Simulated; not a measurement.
# NaScO2, r2SCAN: a self-consistent calculation at fixed positions

Program: an electronic-structure code (development build), plane waves with its own PAW datasets. The cell is strained, with displaced atoms. It was generated, and needn't be a real material.

## Input

Lengths are in Å, energies in eV and positions fractional. Keys for the starting density, mixing and convergence are left out.

```yaml
crystal:
  lattice:
    - [3.062346, -0.063217, 0.032312]
    - [-1.585921, 2.71519, -0.068089]
    - [0.091849, -1.891774, 5.343452]
  atoms:
    - { symbol: Na, position: [0.482038, 0.999824, 0.487431] }
    - { symbol: Sc, position: [0.020972, 0.976302, 0.005872] }
    - { symbol: O, position: [0.273055, 0.549836, 0.789141] }
    - { symbol: O, position: [0.760923, 0.476936, 0.193117] }
kpoints:
  mp_grid: { grid: [7, 7, 4], shift: [0.0, 0.0, 0.5] }
magnetization:
  spin_polarized: false
scf:
  occupations: { method: fermi_dirac }
  lower_state_search: "off"
hamiltonian:
  pseudopotentials: { kind: paw }
  xc: r2scan
basis:
  ecutwfc: 500
```

## Result

- Free energy: -4773.2655 eV per cell, -1193.3164 eV per atom (its zero depends on the PAW datasets)
- Energy extrapolated to zero smearing: -4773.2655 eV per cell
- Valence electrons: 32
- k-points at the start of the run: 98
- Spin: not polarised

Electrons near each atom are the smooth valence density's integral over a sphere (radii in Å: Na 1.40, Sc 1.40, O 0.95). The spheres may overlap, only waves up to 11 Å⁻¹ are summed, and the values aren't ionic charges.

| Atom | Electrons |
|---|---|
| Na 1 | 8.54 |
| Sc 2 | 10.43 |
| O 3 | 5.79 |
| O 4 | 5.84 |

Long-wave Fourier components of the smooth valence density, as the integral over the cell of the density times exp(-iG·r), in electrons:

| h k l | d, Å | Re | Im |
|---|---|---|---|
| 0 0 1 | 5.305 | 4.24 | -0.72 |
| 0 1 -1 | 2.660 | -1.36 | 1.62 |
| 0 0 2 | 2.652 | 5.03 | -0.21 |
| 1 -1 0 | 2.651 | -2.47 | -2.25 |
| 1 -1 1 | 2.590 | 3.19 | -0.82 |
| 1 0 0 | 2.577 | -1.07 | -1.38 |
| 0 1 0 | 2.511 | 3.70 | 1.47 |
| 1 0 -1 | 2.483 | 3.86 | 0.94 |
| 0 1 -2 | 2.263 | 17.0 | -1.17 |
| 1 -1 -1 | 2.200 | 16.3 | -1.39 |
| 1 0 1 | 2.182 | 16.6 | -0.02 |
| 1 -1 2 | 2.100 | -3.85 | -3.22 |
| 1 0 -2 | 2.021 | -4.50 | 0.71 |
| 0 1 1 | 2.013 | -4.39 | 0.14 |

This state isn't known to be the ground state.
